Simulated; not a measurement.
# NiHf, PBE: a self-consistent calculation at fixed positions

Program: an electronic-structure code (development build), plane waves with its own PAW datasets. The cell is a known structure type with other elements put in, then strained and with its atoms displaced. It was generated, and needn't be a real material.

## Input

Lengths are in Å, energies in eV and positions fractional. Keys for the starting density, mixing and convergence are left out.

```yaml
crystal:
  lattice:
    - [3.173909, -0.00145, -0.008721]
    - [-0.00145, 3.101778, 0.023907]
    - [-0.008721, 0.023907, 3.219024]
  atoms:
    - { symbol: Ni, position: [0.601398, 0.495208, 0.523721] }
    - { symbol: Hf, position: [0.993223, 0.007831, 0.972444] }
kpoints:
  mp_grid: { grid: [6, 6, 6], shift: [0.0, 0.0, 0.0] }
magnetization:
  spin_polarized: false
scf:
  occupations: { method: fermi_dirac }
  lower_state_search: "off"
hamiltonian:
  pseudopotentials: { kind: paw }
  xc: pbe
basis:
  ecutwfc: 420
```

## Result

- Free energy: -21561.6200 eV per cell, -10780.8100 eV per atom (its zero depends on the PAW datasets)
- Energy extrapolated to zero smearing: -21561.5865 eV per cell
- Valence electrons: 44
- k-points at the start of the run: 112
- Spin: not polarised

Electrons near each atom are the smooth valence density's integral over a sphere (radii in Å: Ni 1.38, Hf 1.40). The spheres may overlap, only waves up to 11 Å⁻¹ are summed, and the values aren't ionic charges.

| Atom | Electrons |
|---|---|
| Ni 1 | 17.99 |
| Hf 2 | 24.17 |

Long-wave Fourier components of the smooth valence density, as its integral over the cell times exp(-iG·r), in electrons:

| h k l | d, Å | Re | Im |
|---|---|---|---|
| 0 0 1 | 3.219 | 3.96 | 5.26 |
| 1 0 0 | 3.174 | 6.76 | 9.16 |
| 0 1 0 | 3.102 | 3.86 | -1.30 |
| 1 0 -1 | 2.266 | 23.9 | -7.20 |
| 1 0 1 | 2.254 | 21.5 | -5.17 |
| 0 1 1 | 2.251 | 25.0 | 0.34 |
| 1 -1 0 | 2.219 | 22.4 | -5.78 |
| 1 1 0 | 2.217 | 22.8 | -6.56 |
| 0 1 -1 | 2.217 | 24.3 | -0.96 |
| 1 -1 -1 | 1.840 | 2.56 | 3.87 |
| 1 1 1 | 1.832 | 3.79 | 8.38 |
| 1 1 -1 | 1.820 | 2.08 | 2.28 |
| 1 -1 1 | 1.815 | 3.90 | 9.73 |
| 0 0 2 | 1.609 | 16.4 | 0.52 |

This state isn't known to be the ground state.
